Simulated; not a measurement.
# Pr2Se6Yb2S, PBE: a self-consistent calculation at fixed positions

Program: an electronic-structure code (development build), plane waves with its own PAW datasets. The cell is a crystal's, with a point defect. It was generated, and needn't be a real material.

## Input

Lengths are in Å, energies in eV and positions fractional. Keys for the starting density, mixing and convergence are left out.

```yaml
crystal:
  lattice:
    - [4.224038, 0.00288, 0.005926]
    - [2.107338, -6.665608, 0.088242]
    - [-0.014563, 0.128941, -9.569573]
  atoms:
    - { symbol: Pr, position: [0.757938, 0.493199, 0.754806] }
    - { symbol: Pr, position: [0.216339, 0.511905, 0.255434] }
    - { symbol: Se, position: [0.3358, 0.296448, 0.940513] }
    - { symbol: Se, position: [0.648676, 0.707488, 0.444185] }
    - { symbol: Se, position: [0.653069, 0.711177, 0.071475] }
    - { symbol: Se, position: [0.371983, 0.300581, 0.574456] }
    - { symbol: Yb, position: [0.978245, 0.994274, 0.991922] }
    - { symbol: Yb, position: [0.012133, 0.012341, 0.497146] }
    - { symbol: Se, position: [0.097044, 0.812768, 0.753616] }
    - { symbol: Se, position: [0.934081, 0.171297, 0.249319] }
    - { symbol: S, position: [0.601126, 0.861746, 0.241246] }
kpoints:
  mp_grid: { grid: [5, 3, 2], shift: [0.5, 0.5, 0.0] }
magnetization:
  spin_polarized: false
scf:
  occupations: { method: fermi_dirac }
  lower_state_search: "off"
hamiltonian:
  pseudopotentials: { kind: paw }
  xc: pbe
basis:
  ecutwfc: 420
```

## Result

- Free energy: -75187.3869 eV per cell, -6835.2170 eV per atom (its zero depends on the PAW datasets)
- Energy extrapolated to zero smearing: -75186.8238 eV per cell
- Valence electrons: 176
- k-points at the start of the run: 16
- Spin: not polarised

Electrons near each atom are the smooth valence density's integral over a sphere (radii in Å: Pr 1.40, Se 1.40, Yb 1.40, S 1.32). The spheres may overlap, only waves up to 11 Å⁻¹ are summed, and the values aren't ionic charges.

| Atom | Electrons |
|---|---|
| Pr 1 | 10.36 |
| Pr 2 | 10.40 |
| Se 3 | 15.06 |
| Se 4 | 15.23 |
| Se 5 | 15.67 |
| Se 6 | 15.08 |
| Yb 7 | 22.14 |
| Yb 8 | 22.09 |
| Se 9 | 15.20 |
| Se 10 | 15.20 |
| S 11 | 5.98 |

Long-wave Fourier components of the smooth valence density, as its integral over the cell times exp(-iG·r), in electrons:

| h k l | d, Å | Re | Im |
|---|---|---|---|
| 0 0 1 | 9.567 | 0.62 | -4.09 |
| 0 1 0 | 6.665 | 22.0 | 4.07 |
| 0 1 -1 | 5.538 | 0.40 | 5.96 |
| 0 1 1 | 5.403 | 1.53 | -2.61 |
| 0 0 2 | 4.784 | 27.6 | 0.41 |
| 1 0 0 | 4.028 | 28.7 | 1.65 |
| 1 1 0 | 4.025 | 22.7 | -0.20 |
| 0 1 -2 | 3.936 | 29.9 | -5.99 |
| 0 1 2 | 3.839 | 29.2 | -0.96 |
| 1 1 -1 | 3.724 | 13.9 | -0.89 |
| 1 0 1 | 3.720 | 17.7 | 2.43 |
| 1 0 -1 | 3.706 | -13.2 | 1.88 |
| 1 1 1 | 3.696 | -19.2 | 11.1 |
| 0 2 0 | 3.333 | -7.19 | 1.66 |

This state isn't known to be the ground state.
